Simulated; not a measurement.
# P2Au2H2, PBE: a self-consistent calculation at fixed positions

Program: an electronic-structure code (development build), plane waves with its own PAW datasets. The cell is a known structure type with other elements put in, then strained and with its atoms displaced. It was generated, and needn't be a real material.

## Input

Lengths are in Å, energies in eV and positions fractional. Keys for the starting density, mixing and convergence are left out.

```yaml
crystal:
  lattice:
    - [3.851686, 0.014165, 0.113382]
    - [-1.913576, 3.26929, -0.112315]
    - [0.210204, -0.119077, 6.823025]
  atoms:
    - { symbol: P, position: [0.286829, 0.703463, 0.765607] }
    - { symbol: P, position: [0.70995, 0.363186, 0.231961] }
    - { symbol: Au, position: [0.350255, 0.690706, 0.239899] }
    - { symbol: Au, position: [0.667745, 0.293131, 0.755306] }
    - { symbol: H, position: [0.017957, 0.970471, 0.993274] }
    - { symbol: H, position: [0.05048, 0.012463, 0.515579] }
kpoints:
  mp_grid: { grid: [5, 6, 3], shift: [0.5, 0.0, 0.5] }
magnetization:
  spin_polarized: false
scf:
  occupations: { method: fermi_dirac }
  lower_state_search: "off"
hamiltonian:
  pseudopotentials: { kind: paw }
  xc: pbe
basis:
  ecutwfc: 420
```

## Result

- Free energy: -27833.8656 eV per cell, -4638.9776 eV per atom (its zero depends on the PAW datasets)
- Energy extrapolated to zero smearing: -27833.8102 eV per cell
- Valence electrons: 50
- k-points at the start of the run: 46
- Spin: not polarised

Electrons near each atom are the smooth valence density's integral over a sphere (radii in Å: P 1.39, Au 1.40, H 0.66). The spheres may overlap, only waves up to 11 Å⁻¹ are summed, and the values aren't ionic charges.

| Atom | Electrons |
|---|---|
| P 1 | 5.78 |
| P 2 | 5.22 |
| Au 3 | 18.32 |
| Au 4 | 18.48 |
| H 5 | 0.48 |
| H 6 | 0.47 |

Long-wave Fourier components of the smooth valence density, as its integral over the cell times exp(-iG·r), in electrons:

| h k l | d, Å | Re | Im |
|---|---|---|---|
| 0 0 1 | 6.811 | 2.51 | 0.16 |
| 0 0 2 | 3.405 | -28.5 | -0.90 |
| 1 0 0 | 3.330 | -13.3 | 0.47 |
| 1 -1 0 | 3.304 | -17.3 | 0.67 |
| 0 1 0 | 3.275 | -8.41 | 0.05 |
| 1 -1 1 | 3.057 | 15.1 | -2.20 |
| 1 0 1 | 3.033 | -17.0 | 1.11 |
| 0 1 -1 | 2.992 | -19.7 | -1.38 |
| 1 0 -1 | 2.951 | 15.3 | -1.30 |
| 0 1 1 | 2.912 | 18.2 | 2.28 |
| 1 -1 -1 | 2.895 | -16.3 | 2.52 |
| 1 -1 2 | 2.458 | 15.3 | -1.10 |
| 1 0 2 | 2.423 | 10.3 | -0.45 |
| 0 1 -2 | 2.403 | 6.18 | -0.05 |

This state isn't known to be the ground state.
